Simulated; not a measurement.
# BiRbF6, PBE: a self-consistent calculation at fixed positions

Program: an electronic-structure code (development build), plane waves with its own PAW datasets. The cell is strained, with displaced atoms. It was generated, and needn't be a real material.

## Input

Lengths are in Å, energies in eV and positions fractional. Keys for the starting density, mixing and convergence are left out.

```yaml
crystal:
  lattice:
    - [3.815204, 2.2261, 2.56388]
    - [-3.789645, 2.106523, 2.627634]
    - [-0.090777, -4.297993, 2.566432]
  atoms:
    - { symbol: Bi, position: [0.000181, 0.002588, 0.993306] }
    - { symbol: Rb, position: [0.503133, 0.497785, 0.503712] }
    - { symbol: F, position: [0.71885, 0.784707, 0.107152] }
    - { symbol: F, position: [0.093419, 0.703388, 0.793086] }
    - { symbol: F, position: [0.785776, 0.100987, 0.719263] }
    - { symbol: F, position: [0.286456, 0.207469, 0.901859] }
    - { symbol: F, position: [0.902401, 0.290594, 0.206562] }
    - { symbol: F, position: [0.209851, 0.897118, 0.282147] }
kpoints:
  mp_grid: { grid: [4, 4, 4], shift: [0.5, 0.0, 0.5] }
magnetization:
  spin_polarized: false
scf:
  occupations: { method: fermi_dirac }
  lower_state_search: "off"
hamiltonian:
  pseudopotentials: { kind: paw }
  xc: pbe
basis:
  ecutwfc: 420
```

## Result

- Free energy: -20512.1259 eV per cell, -2564.0157 eV per atom (its zero depends on the PAW datasets)
- Energy extrapolated to zero smearing: -20512.1259 eV per cell
- Valence electrons: 66
- k-points at the start of the run: 32
- Spin: not polarised

Electrons near each atom are the smooth valence density's integral over a sphere (radii in Å: Bi 1.40, Rb 1.40, F 0.96). The spheres may overlap, only waves up to 11 Å⁻¹ are summed, and the values aren't ionic charges.

| Atom | Electrons |
|---|---|
| Bi 1 | 14.79 |
| Rb 2 | 7.45 |
| F 3 | 6.79 |
| F 4 | 6.78 |
| F 5 | 6.86 |
| F 6 | 6.83 |
| F 7 | 6.78 |
| F 8 | 6.82 |

Long-wave Fourier components of the smooth valence density, as its integral over the cell times exp(-iG·r), in electrons:

| h k l | d, Å | Re | Im |
|---|---|---|---|
| 1 0 0 | 5.022 | 15.7 | 0.35 |
| 0 1 0 | 5.013 | 14.6 | -0.17 |
| 0 0 1 | 4.942 | 15.9 | 0.29 |
| 1 -1 0 | 3.801 | 11.6 | -0.48 |
| 1 0 -1 | 3.800 | 12.6 | -0.32 |
| 0 1 -1 | 3.698 | 11.1 | -0.47 |
| 0 1 1 | 3.364 | 15.7 | -0.09 |
| 1 1 0 | 3.339 | 14.3 | 0.02 |
| 1 0 1 | 3.298 | 15.3 | -0.05 |
| 1 -1 -1 | 3.065 | 10.3 | -0.04 |
| 1 1 -1 | 2.993 | 10.7 | -0.40 |
| 1 -1 1 | 2.963 | 9.70 | -0.11 |
| 1 1 1 | 2.586 | -20.6 | 0.03 |
| 2 0 0 | 2.511 | -4.55 | 0.02 |

This state isn't known to be the ground state.
